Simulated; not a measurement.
# N8, PBE: a self-consistent calculation at fixed positions

Program: an electronic-structure code (development build), plane waves with its own PAW datasets. The cell is strained, with displaced atoms. It was generated, and needn't be a real material.

## Input

Lengths are in Å, energies in eV and positions fractional. Keys for the starting density, mixing and convergence are left out.

```yaml
crystal:
  lattice:
    - [5.47394834, 0.08159925, 0.0552595]
    - [0.08159925, 5.49156355, 0.02475583]
    - [0.0552595, 0.02475583, 5.5744289]
  atoms:
    - { symbol: "N", position: [0.04790027, 0.05313814, 0.05831325] }
    - { symbol: "N", position: [0.44125063, 0.9431064, 0.5509921] }
    - { symbol: "N", position: [0.56168529, 0.44704361, 0.9477526] }
    - { symbol: "N", position: [0.94843465, 0.56504834, 0.43549027] }
    - { symbol: "N", position: [0.94128809, 0.9420119, 0.95112133] }
    - { symbol: "N", position: [0.55074577, 0.05701939, 0.44917564] }
    - { symbol: "N", position: [0.44142768, 0.56347097, 0.06024051] }
    - { symbol: "N", position: [0.06727968, 0.4606775, 0.56478122] }
kpoints:
  mp_grid: { grid: [4, 4, 3], shift: [0.0, 0.0, 0.0] }
magnetization:
  spin_polarized: false
scf:
  occupations: { method: fermi_dirac, width: 0.0245 }
  lower_state_search: "off"
hamiltonian:
  pseudopotentials: { kind: paw }
  xc: pbe
basis:
  ecutwfc: 420
```

## Result

- Free energy: -3071.5316 eV per cell, -383.9414 eV per atom (its zero depends on the PAW datasets)
- Energy extrapolated to zero smearing: -3071.5316 eV per cell
- Valence electrons: 40
- k-points at the start of the run: 26
- Spin: not polarised

Electrons near each atom are the smooth valence density's integral over a sphere (radii in Å: N 1.02). The spheres may overlap, only waves up to 11 Å⁻¹ are summed, and the values aren't ionic charges.

| Atom | Electrons |
|---|---|
| N 1 | 5.71 |
| N 2 | 5.78 |
| N 3 | 5.54 |
| N 4 | 5.44 |
| N 5 | 5.71 |
| N 6 | 5.78 |
| N 7 | 5.54 |
| N 8 | 5.44 |

Long-wave Fourier components of the smooth valence density, as its integral over the cell times exp(-iG·r), in electrons:

| h k l | d, Å | Re | Im |
|---|---|---|---|
| 0 0 1 | 5.573 | 0.13 | -0.44 |
| 0 1 0 | 5.490 | 0.01 | 1.05 |
| 1 0 0 | 5.471 | 0.03 | -0.25 |
| 1 0 1 | 3.944 | 0.63 | 0.76 |
| 1 1 0 | 3.934 | 0.17 | 0.81 |
| 0 1 1 | 3.928 | 0.09 | -0.37 |
| 0 1 -1 | 3.894 | -0.30 | -0.04 |
| 1 0 -1 | 3.866 | 0.39 | 0.93 |
| 1 -1 0 | 3.819 | -0.23 | -0.10 |
| 1 1 1 | 3.245 | 22.4 | -1.02 |
| 1 1 -1 | 3.184 | 22.4 | -0.34 |
| 1 -1 1 | 3.162 | 21.9 | 0.17 |
| 1 -1 -1 | 3.139 | 22.1 | 0.82 |
| 0 0 2 | 2.787 | 18.2 | -0.52 |

This state isn't known to be the ground state.
